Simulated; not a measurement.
# Sb4Pt2Nd2, PBE: a self-consistent calculation at fixed positions

Program: an electronic-structure code (development build), plane waves with its own PAW datasets. The cell is a known structure type with other elements put in, then strained and with its atoms displaced. It was generated, and needn't be a real material.

## Input

Lengths are in Å, energies in eV and positions fractional. Keys for the starting density, mixing and convergence are left out.

```yaml
crystal:
  lattice:
    - [4.502458, -0.003073, -0.0136]
    - [-0.003073, 4.511769, 0.006128]
    - [-0.029722, 0.013392, 9.881364]
  atoms:
    - { symbol: Sb, position: [0.753696, 0.259815, 0.492518] }
    - { symbol: Sb, position: [0.243482, 0.772732, 0.496628] }
    - { symbol: Pt, position: [0.746691, 0.262929, 0.990701] }
    - { symbol: Pt, position: [0.24619, 0.750586, 0.994098] }
    - { symbol: Nd, position: [0.253256, 0.240625, 0.259404] }
    - { symbol: Nd, position: [0.750356, 0.757808, 0.74311] }
    - { symbol: Sb, position: [0.246199, 0.23065, 0.659245] }
    - { symbol: Sb, position: [0.773108, 0.741695, 0.343944] }
kpoints:
  mp_grid: { grid: [4, 4, 2], shift: [0.0, 0.5, 0.5] }
magnetization:
  spin_polarized: false
scf:
  occupations: { method: fermi_dirac }
  lower_state_search: "off"
hamiltonian:
  pseudopotentials: { kind: paw }
  xc: pbe
basis:
  ecutwfc: 420
```

## Result

- Free energy: -65639.5408 eV per cell, -8204.9426 eV per atom (its zero depends on the PAW datasets)
- Energy extrapolated to zero smearing: -65638.9380 eV per cell
- Valence electrons: 124
- k-points at the start of the run: 16
- Spin: not polarised

Electrons near each atom are the smooth valence density's integral over a sphere (radii in Å: Sb 1.40, Pt 1.40, Nd 1.40). The spheres may overlap, only waves up to 11 Å⁻¹ are summed, and the values aren't ionic charges.

| Atom | Electrons |
|---|---|
| Sb 1 | 13.49 |
| Sb 2 | 13.51 |
| Pt 3 | 16.59 |
| Pt 4 | 16.59 |
| Nd 5 | 11.56 |
| Nd 6 | 11.53 |
| Sb 7 | 13.33 |
| Sb 8 | 13.43 |

Long-wave Fourier components of the smooth valence density, as its integral over the cell times exp(-iG·r), in electrons:

| h k l | d, Å | Re | Im |
|---|---|---|---|
| 0 0 1 | 9.881 | -10.7 | 0.85 |
| 0 0 2 | 4.941 | 23.8 | 5.01 |
| 0 1 0 | 4.512 | 1.69 | 0.02 |
| 1 0 0 | 4.502 | 2.57 | -0.12 |
| 0 1 1 | 4.108 | -1.96 | 1.53 |
| 1 0 -1 | 4.106 | -2.05 | 0.96 |
| 0 1 -1 | 4.100 | -2.86 | -1.37 |
| 1 0 1 | 4.088 | -1.26 | -0.90 |
| 1 0 -2 | 3.338 | 17.0 | -0.80 |
| 0 1 2 | 3.336 | -16.1 | -1.26 |
| 0 1 -2 | 3.327 | 13.6 | 1.93 |
| 1 0 2 | 3.318 | -16.7 | 1.36 |
| 0 0 3 | 3.294 | 25.5 | 0.76 |
| 1 -1 0 | 3.189 | -8.84 | -6.53 |

This state isn't known to be the ground state.
